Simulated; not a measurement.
# LuNi2Ba, a composed functional: a self-consistent calculation at fixed positions

Program: an electronic-structure code (development build), plane waves with its own PAW datasets. The cell is a known structure type with other elements put in, then strained and with its atoms displaced. It was generated, and needn't be a real material.

## Input

Lengths are in Å, energies in eV and positions fractional. Keys for the starting density, mixing and convergence are left out.

```yaml
crystal:
  lattice:
    - [-0.020198, 3.372092, 3.373199]
    - [3.333921, -0.000473, 3.353474]
    - [3.331362, 3.349807, 0.002087]
  atoms:
    - { symbol: Lu, position: [0.512998, 0.484324, 0.505988] }
    - { symbol: Ni, position: [0.257693, 0.213031, 0.272427], spin: 2.0 }
    - { symbol: Ni, position: [0.768931, 0.776473, 0.700613], spin: 2.0 }
    - { symbol: Ba, position: [0.986902, 0.979815, 0.006948] }
kpoints:
  mp_grid: { grid: [3, 3, 3], shift: [0, 0, 0] }
magnetization:
  spin_polarized: true
scf:
  occupations: { method: fermi_dirac }
hamiltonian:
  pseudopotentials: { kind: paw }
  xc:
    exchange: pbe
    correlation: pbe
    exx: { coeff: 0.168, omega: 0.158 }
basis:
  ecutwfc: 420
```

## Result

The hybrid ran on the mesh above. Its free energy and density were then corrected to a 5×5×5 mesh, by adding the change that a PBE run showed between the two meshes.

- Free energy: -32360.6365 eV per cell, -8090.1591 eV per atom (its zero depends on the PAW datasets)
- Valence electrons: 71
- k-points at the start of the run: 14
- Spin: collinear, with every site's spin moment under 0.01 μB

Electrons near each atom are the smooth valence density's integral over a sphere (radii in Å: Lu 1.40, Ni 1.38, Ba 1.40). The spheres may overlap, only waves up to 11 Å⁻¹ are summed, and the values aren't ionic charges.

| Atom | Electrons |
|---|---|
| Lu 1 | 22.94 |
| Ni 2 | 17.66 |
| Ni 3 | 17.69 |
| Ba 4 | 7.67 |

Long-wave Fourier components of the smooth valence density, as its integral over the cell times exp(-iG·r), in electrons:

| h k l | d, Å | Re | Im |
|---|---|---|---|
| 1 0 0 | 3.898 | -13.3 | 1.91 |
| 0 1 0 | 3.868 | -8.32 | -1.08 |
| 1 1 1 | 3.867 | -14.7 | 1.22 |
| 0 0 1 | 3.864 | -21.1 | -0.05 |
| 1 1 0 | 3.362 | -5.72 | 2.59 |
| 1 0 1 | 3.361 | -6.07 | -2.06 |
| 0 1 1 | 3.343 | -6.33 | -1.93 |
| 2 1 1 | 2.385 | 40.4 | -2.21 |
| 1 -1 0 | 2.378 | 39.8 | -5.45 |
| 1 0 -1 | 2.377 | 39.3 | -4.29 |
| 0 1 -1 | 2.369 | 38.1 | 1.17 |
| 1 2 1 | 2.364 | 39.6 | 3.23 |
| 1 1 2 | 2.362 | 39.5 | 2.14 |
| 2 0 1 | 2.034 | -8.18 | 2.40 |

This state isn't known to be the ground state.
